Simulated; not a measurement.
# As2Cs2H4S8, a composed functional: a self-consistent calculation at fixed positions

Program: an electronic-structure code (development build), plane waves with its own PAW datasets. The cell is a known structure type with other elements put in, at an estimated volume. It was generated, and needn't be a real material.

## Input

Lengths are in Å, energies in eV and positions fractional. Keys for the starting density, mixing and convergence are left out.

```yaml
crystal:
  lattice:
    - [0.0, 6.25426, 4.433128]
    - [0.0, -6.25426, 4.433128]
    - [6.486901, 0.0, -4.433128]
  atoms:
    - { symbol: As, position: [0.0, 0.0, 0.0] }
    - { symbol: As, position: [0.75, 0.25, 0.5] }
    - { symbol: Cs, position: [0.4877, 0.4877, 0.0] }
    - { symbol: Cs, position: [0.2377, 0.7377, 0.5] }
    - { symbol: H, position: [0.0057, 0.6463, 0.9194] }
    - { symbol: H, position: [0.7269, 0.0863, 0.0806] }
    - { symbol: H, position: [0.8363, 0.9769, 0.5806] }
    - { symbol: H, position: [0.3963, 0.2557, 0.4194] }
    - { symbol: S, position: [0.2167, 0.2729, 0.2388] }
    - { symbol: S, position: [0.0341, 0.9779, 0.7612] }
    - { symbol: S, position: [0.7279, 0.2841, 0.2612] }
    - { symbol: S, position: [0.0229, 0.4667, 0.7388] }
    - { symbol: S, position: [0.0244, 0.7852, 0.0554] }
    - { symbol: S, position: [0.7298, 0.969, 0.9446] }
    - { symbol: S, position: [0.719, 0.9798, 0.4446] }
    - { symbol: S, position: [0.5352, 0.2744, 0.5554] }
kpoints:
  mp_grid: { grid: [3, 3, 3], shift: [0.0, 0.0, 0.0] }
magnetization:
  spin_polarized: false
scf:
  occupations: { method: fermi_dirac }
  lower_state_search: "off"
hamiltonian:
  pseudopotentials: { kind: paw }
  xc: { exchange: b88, correlation: pbe }
basis:
  ecutwfc: 420
```

## Result

- Free energy: -28419.6874 eV per cell, -1776.2305 eV per atom (its zero depends on the PAW datasets)
- Energy extrapolated to zero smearing: -28419.6874 eV per cell
- Valence electrons: 100
- k-points at the start of the run: 8
- Spin: not polarised

Electrons near each atom are the smooth valence density's integral over a sphere (radii in Å: As 1.40, Cs 1.40, H 0.66, S 1.32). The spheres may overlap, only waves up to 11 Å⁻¹ are summed, and the values aren't ionic charges.

| Atom | Electrons |
|---|---|
| As 1 | 16.24 |
| As 2 | 16.24 |
| Cs 3 | 6.70 |
| Cs 4 | 6.70 |
| H 5 | 1.01 |
| H 6 | 1.01 |
| H 7 | 1.01 |
| H 8 | 1.01 |
| S 9 | 5.80 |
| S 10 | 5.80 |
| S 11 | 5.80 |
| S 12 | 5.80 |
| S 13 | 6.24 |
| S 14 | 6.24 |
| S 15 | 6.24 |
| S 16 | 6.24 |

Long-wave Fourier components of the smooth valence density, as its integral over the cell times exp(-iG·r), in electrons:

| h k l | d, Å | Re | Im |
|---|---|---|---|
| 0 1 0 | 6.318 | 15.6 | -16.5 |
| 0 1 -1 | 6.318 | 16.5 | 15.6 |
| 1 0 0 | 6.318 | 16.5 | 15.6 |
| 1 0 -1 | 6.318 | 15.6 | -16.5 |
| 1 -1 1 | 4.502 | 35.5 | 0.00 |
| 1 -1 -1 | 4.502 | 35.5 | 0.00 |
| 0 1 1 | 3.712 | 3.19 | 14.8 |
| 0 1 -2 | 3.712 | 14.8 | -3.19 |
| 1 0 1 | 3.712 | 14.8 | -3.19 |
| 1 0 -2 | 3.712 | 3.19 | 14.8 |
| 1 1 0 | 3.660 | 30.2 | 15.7 |
| 1 1 -2 | 3.660 | 30.2 | 15.7 |
| 1 -2 0 | 3.623 | 14.8 | -2.02 |
| 1 -2 1 | 3.623 | 2.02 | 14.8 |

This state isn't known to be the ground state.
